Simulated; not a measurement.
# NiZn7Se8, PBE +U: a self-consistent calculation at fixed positions

Program: an electronic-structure code (development build), plane waves with its own PAW datasets. The cell is a crystal's, with a point defect. It was generated, and needn't be a real material.

## Input

Lengths are in Å, energies in eV and positions fractional. Keys for the starting density, mixing and convergence are left out.

```yaml
crystal:
  lattice:
    - [0.0, 5.70834479, 5.70834479]
    - [5.70834479, 0.0, 5.70834479]
    - [5.70834479, 5.70834479, 0.0]
  atoms:
    - { symbol: Ni, position: [0.0, 0.0, 0.0], spin: 3.0 }
    - { symbol: Zn, position: [0.0, 0.0, 0.5] }
    - { symbol: Zn, position: [0.0, 0.5, 0.0] }
    - { symbol: Zn, position: [0.0, 0.5, 0.5] }
    - { symbol: Zn, position: [0.5, 0.0, 0.0] }
    - { symbol: Zn, position: [0.5, 0.0, 0.5] }
    - { symbol: Zn, position: [0.5, 0.5, 0.0] }
    - { symbol: Zn, position: [0.5, 0.5, 0.5] }
    - { symbol: Se, position: [0.125804613, 0.125804613, 0.125804613] }
    - { symbol: Se, position: [0.125804613, 0.125804613, 0.62258616] }
    - { symbol: Se, position: [0.125804613, 0.62258616, 0.125804613] }
    - { symbol: Se, position: [0.125, 0.625, 0.625] }
    - { symbol: Se, position: [0.62258616, 0.125804613, 0.125804613] }
    - { symbol: Se, position: [0.625, 0.125, 0.625] }
    - { symbol: Se, position: [0.625, 0.625, 0.125] }
    - { symbol: Se, position: [0.625, 0.625, 0.625] }
kpoints:
  mp_grid: { grid: [3, 3, 3], shift: [0.0, 0.0, 0.0] }
magnetization:
  spin_polarized: true
scf:
  occupations: { method: fermi_dirac }
hamiltonian:
  pseudopotentials: { kind: paw }
  xc: pbe
  hubbard:
    projectors: all-electron-ortho-atomic
    sites: [{ species: Ni, l: d, u_eff: 4.08 }]
basis:
  ecutwfc: 420
total_charge: 1
```

## Result

- Free energy: -72840.5136 eV per cell, -4552.5321 eV per atom (its zero depends on the PAW datasets)
- Energy extrapolated to zero smearing: -72840.4402 eV per cell
- Valence electrons: 229
- k-points at the start of the run: 14 (the crystal's symmetry wasn't imposed)
- Spin: collinear

Electrons near each atom are the smooth valence density's integral over a sphere (radii in Å: Ni 1.38, Zn 1.40, Se 1.40). The spheres may overlap, only waves up to 11 Å⁻¹ are summed, and the values aren't ionic charges. The spin moments are the program's own, from other spheres that don't overlap.

| Atom | Electrons | Spin moment, μB |
|---|---|---|
| Ni 1 | 17.16 | 1.52 |
| Zn 2 | 11.27 | 0.00 |
| Zn 3 | 11.27 | 0.00 |
| Zn 4 | 11.27 | 0.00 |
| Zn 5 | 11.27 | 0.00 |
| Zn 6 | 11.27 | 0.00 |
| Zn 7 | 11.27 | 0.00 |
| Zn 8 | 11.26 | 0.00 |
| Se 9 | 15.07 | 0.03 |
| Se 10 | 15.07 | 0.03 |
| Se 11 | 15.08 | 0.00 |
| Se 12 | 15.08 | -0.01 |
| Se 13 | 15.07 | 0.03 |
| Se 14 | 15.09 | -0.02 |
| Se 15 | 15.08 | -0.01 |
| Se 16 | 15.08 | -0.01 |

Eigenvalues of the Hubbard occupation matrices (spin up; spin down):

- Ni 1 3d: 0.99 0.99 0.99 1.00 1.00; 0.24 0.24 0.98 0.99 0.99

Long-wave Fourier components of the smooth valence density, as its integral over the cell times exp(-iG·r), in electrons:

| h k l | d, Å | Re | Im |
|---|---|---|---|
| 0 0 1 | 6.591 | 5.49 | -0.30 |
| 0 1 0 | 6.591 | 5.47 | -0.32 |
| 1 0 0 | 6.591 | 5.49 | -0.30 |
| 1 1 1 | 6.591 | 5.49 | 0.30 |
| 0 1 1 | 5.708 | 5.17 | 0.00 |
| 1 0 1 | 5.708 | 5.17 | 0.00 |
| 1 1 0 | 5.708 | 5.17 | 0.00 |
| 0 1 -1 | 4.036 | 5.46 | -0.04 |
| 1 0 -1 | 4.036 | 5.49 | 0.00 |
| 1 1 2 | 4.036 | 5.49 | 0.00 |
| 1 2 1 | 4.036 | 5.46 | -0.04 |
| 1 -1 0 | 4.036 | 5.46 | 0.04 |
| 2 1 1 | 4.036 | 5.49 | 0.00 |
| 0 1 2 | 3.442 | 5.22 | 0.09 |

This state isn't known to be the ground state.
